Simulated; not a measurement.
# Ag8Te4, a composed functional: a self-consistent calculation at fixed positions

Program: an electronic-structure code (development build), plane waves with its own PAW datasets. The cell matches entry 2001429 of the Crystallography Open Database, at 1.034 times its volume per atom.

## Input

Lengths are in Å, energies in eV and positions fractional. Keys for the starting density, mixing and convergence are left out.

```yaml
crystal:
  lattice:
    - [8.25449385, 0.0, 0.0]
    - [0.0, 4.51752554, 0.0]
    - [-5.09651297, 0.0, 7.51055809]
  atoms:
    - { symbol: Ag, position: [0.0188, 0.1507, 0.37099] }
    - { symbol: Ag, position: [0.9812, 0.6507, 0.12901] }
    - { symbol: Ag, position: [0.9812, 0.8493, 0.62901] }
    - { symbol: Ag, position: [0.0188, 0.3493, 0.87099] }
    - { symbol: Ag, position: [0.3327, 0.8383, 0.99566] }
    - { symbol: Ag, position: [0.6673, 0.3383, 0.50434] }
    - { symbol: Ag, position: [0.6673, 0.1617, 0.00434] }
    - { symbol: Ag, position: [0.3327, 0.6617, 0.49566] }
    - { symbol: Te, position: [0.27179, 0.1584, 0.24247] }
    - { symbol: Te, position: [0.72821, 0.6584, 0.25753] }
    - { symbol: Te, position: [0.72821, 0.8416, 0.75753] }
    - { symbol: Te, position: [0.27179, 0.3416, 0.74247] }
kpoints:
  mp_grid: { grid: [3, 4, 3], shift: [0.0, 0.5, 0.0] }
magnetization:
  spin_polarized: false
scf:
  occupations: { method: gaussian, width: 0.0628 }
  lower_state_search: "off"
hamiltonian:
  pseudopotentials: { kind: paw }
  xc:
    exchange: { pbe: { weight: 1.0, kappa: 0.521, mu: 0.1325 } }
    correlation: lyp
basis:
  ecutwfc: 420
```

## Result

- Free energy: -87686.3138 eV per cell, -7307.1928 eV per atom (its zero depends on the PAW datasets)
- Energy extrapolated to zero smearing: -87686.3138 eV per cell
- Valence electrons: 216
- k-points at the start of the run: 10
- Spin: not polarised

Electrons near each atom are the smooth valence density's integral over a sphere (radii in Å: Ag 1.40, Te 1.40). The spheres may overlap, only waves up to 11 Å⁻¹ are summed, and the values aren't ionic charges.

| Atom | Electrons |
|---|---|
| Ag 1 | 18.02 |
| Ag 2 | 18.02 |
| Ag 3 | 18.02 |
| Ag 4 | 18.02 |
| Ag 5 | 17.97 |
| Ag 6 | 17.97 |
| Ag 7 | 17.97 |
| Ag 8 | 17.97 |
| Te 9 | 14.09 |
| Te 10 | 14.09 |
| Te 11 | 14.09 |
| Te 12 | 14.09 |

Long-wave Fourier components of the smooth valence density, as its integral over the cell times exp(-iG·r), in electrons:

| h k l | d, Å | Re | Im |
|---|---|---|---|
| 1 0 0 | 6.830 | 26.8 | 0.00 |
| 1 0 -2 | 4.538 | -33.2 | 0.00 |
| 1 1 -1 | 3.885 | -12.4 | 0.00 |
| 1 -1 -1 | 3.885 | -12.4 | 0.00 |
| 0 1 1 | 3.871 | 8.44 | 0.00 |
| 0 1 -1 | 3.871 | 8.44 | 0.00 |
| 2 0 -2 | 3.805 | -1.38 | 0.00 |
| 1 1 0 | 3.768 | 0.23 | 0.00 |
| 1 -1 0 | 3.768 | -0.23 | 0.00 |
| 0 0 2 | 3.755 | 10.6 | 0.00 |
| 2 0 0 | 3.415 | -14.5 | 0.00 |
| 1 1 -2 | 3.201 | 27.8 | 0.00 |
| 1 -1 -2 | 3.201 | -27.8 | 0.00 |
| 2 1 -1 | 3.033 | -34.3 | 0.00 |

This state isn't known to be the ground state.
